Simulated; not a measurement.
# Y2F2Zn2P2, a composed functional: a self-consistent calculation at fixed positions

Program: an electronic-structure code (development build), plane waves with its own PAW datasets. The cell is a known structure type with other elements put in, at an estimated volume. It was generated, and needn't be a real material.

## Input

Lengths are in Å, energies in eV and positions fractional. Keys for the starting density, mixing and convergence are left out.

```yaml
crystal:
  lattice:
    - [3.976907, 0.0, 0.0]
    - [0.0, 3.976907, 0.0]
    - [0.0, 0.0, 8.889265]
  atoms:
    - { symbol: "Y", position: [0.25, 0.25, 0.3424] }
    - { symbol: "Y", position: [0.75, 0.75, 0.6576] }
    - { symbol: F, position: [0.25, 0.75, 0.5] }
    - { symbol: F, position: [0.75, 0.25, 0.5] }
    - { symbol: Zn, position: [0.25, 0.75, 0.0] }
    - { symbol: Zn, position: [0.75, 0.25, 0.0] }
    - { symbol: P, position: [0.75, 0.75, 0.1642] }
    - { symbol: P, position: [0.25, 0.25, 0.8358] }
kpoints:
  mp_grid: { grid: [5, 5, 2], shift: [0.5, 0.5, 0.5] }
magnetization:
  spin_polarized: false
scf:
  occupations: { method: methfessel_paxton, width: 0.087 }
  lower_state_search: "off"
hamiltonian:
  pseudopotentials: { kind: paw }
  xc:
    exchange: { pbe: { weight: 1.0, kappa: 1.025, mu: 0.1728 } }
    correlation: lda
basis:
  ecutwfc: 420
```

## Result

- Free energy: -17557.8594 eV per cell, -2194.7324 eV per atom (its zero depends on the PAW datasets)
- Energy extrapolated to zero smearing: -17557.8569 eV per cell
- Valence electrons: 70
- k-points at the start of the run: 6
- Spin: not polarised

Electrons near each atom are the smooth valence density's integral over a sphere (radii in Å: Y 1.40, F 0.96, Zn 1.40, P 1.39). The spheres may overlap, only waves up to 11 Å⁻¹ are summed, and the values aren't ionic charges.

| Atom | Electrons |
|---|---|
| Y 1 | 8.80 |
| Y 2 | 8.80 |
| F 3 | 6.75 |
| F 4 | 6.75 |
| Zn 5 | 11.39 |
| Zn 6 | 11.39 |
| P 7 | 4.63 |
| P 8 | 4.63 |

Long-wave Fourier components of the smooth valence density, as its integral over the cell times exp(-iG·r), in electrons:

| h k l | d, Å | Re | Im |
|---|---|---|---|
| 0 0 1 | 8.889 | 3.10 | 0.00 |
| 0 0 2 | 4.445 | 23.3 | 0.00 |
| 0 1 1 | 3.630 | -6.10 | 0.00 |
| 0 1 -1 | 3.630 | 6.10 | 0.00 |
| 1 0 1 | 3.630 | -6.10 | 0.00 |
| 1 0 -1 | 3.630 | 6.10 | 0.00 |
| 0 1 2 | 2.964 | 12.6 | 0.00 |
| 0 1 -2 | 2.964 | -12.6 | 0.00 |
| 1 0 2 | 2.964 | 12.6 | 0.00 |
| 1 0 -2 | 2.964 | -12.6 | 0.00 |
| 0 0 3 | 2.963 | 12.6 | 0.00 |
| 1 1 0 | 2.812 | 14.0 | 0.00 |
| 1 -1 0 | 2.812 | -14.0 | 0.00 |
| 1 1 1 | 2.681 | 9.13 | 0.00 |

This state isn't known to be the ground state.
